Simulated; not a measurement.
# As4Te6, r2SCAN: a self-consistent calculation at fixed positions

Program: an electronic-structure code (development build), plane waves with its own PAW datasets. The cell is a crystal's, with a point defect. It was generated, and needn't be a real material.

## Input

Lengths are in Å, energies in eV and positions fractional. Keys for the starting density, mixing and convergence are left out.

```yaml
crystal:
  lattice:
    - [0.116148, 4.125961, -0.011379]
    - [7.221376, -1.855732, 0.043692]
    - [0.845855, 0.053411, -9.897769]
  atoms:
    - { symbol: As, position: [0.614873, 0.232527, 0.573122] }
    - { symbol: As, position: [0.369515, 0.752651, 0.426286] }
    - { symbol: As, position: [0.207221, 0.395524, 0.862059] }
    - { symbol: Te, position: [0.842588, 0.592934, 0.133866] }
    - { symbol: Te, position: [0.05653, 0.063132, 0.720399] }
    - { symbol: Te, position: [0.985032, 0.962793, 0.290409] }
    - { symbol: As, position: [0.792065, 0.54057, 0.650482] }
    - { symbol: Te, position: [0.159856, 0.473367, 0.335009] }
    - { symbol: Te, position: [0.393498, 0.751528, 0.959522] }
    - { symbol: Te, position: [0.671667, 0.281257, 0.028685] }
kpoints:
  mp_grid: { grid: [5, 3, 2], shift: [0.0, 0.5, 0.5] }
magnetization:
  spin_polarized: false
scf:
  occupations: { method: fermi_dirac }
  lower_state_search: "off"
hamiltonian:
  pseudopotentials: { kind: paw }
  xc: r2scan
basis:
  ecutwfc: 500
```

## Result

- Free energy: -61423.8232 eV per cell, -6142.3823 eV per atom (its zero depends on the PAW datasets)
- Energy extrapolated to zero smearing: -61423.7971 eV per cell
- Valence electrons: 156
- k-points at the start of the run: 15
- Spin: not polarised

Electrons near each atom are the smooth valence density's integral over a sphere (radii in Å: As 1.40, Te 1.40). The spheres may overlap, only waves up to 11 Å⁻¹ are summed, and the values aren't ionic charges.

| Atom | Electrons |
|---|---|
| As 1 | 13.88 |
| As 2 | 14.00 |
| As 3 | 13.84 |
| Te 4 | 14.22 |
| Te 5 | 14.01 |
| Te 6 | 14.01 |
| As 7 | 13.82 |
| Te 8 | 14.32 |
| Te 9 | 14.09 |
| Te 10 | 14.19 |

Long-wave Fourier components of the smooth valence density, as its integral over the cell times exp(-iG·r), in electrons:

| h k l | d, Å | Re | Im |
|---|---|---|---|
| 0 0 1 | 9.902 | 0.35 | -0.32 |
| 0 1 0 | 7.248 | -24.1 | -1.23 |
| 0 1 1 | 6.084 | 11.7 | 1.17 |
| 0 1 -1 | 5.638 | -30.3 | -2.73 |
| 0 0 2 | 4.951 | 1.65 | 2.31 |
| 0 1 2 | 4.249 | -23.0 | 4.61 |
| 1 0 0 | 4.024 | 9.70 | -0.84 |
| 0 1 -2 | 3.945 | 4.09 | -1.02 |
| 1 -1 0 | 3.907 | -10.4 | -1.26 |
| 1 0 1 | 3.764 | -2.97 | -5.51 |
| 1 0 -1 | 3.692 | -1.93 | 8.24 |
| 1 -1 -1 | 3.654 | -2.95 | -4.03 |
| 0 2 0 | 3.624 | 1.49 | -1.58 |
| 1 -1 1 | 3.615 | 3.44 | 9.45 |

This state isn't known to be the ground state.
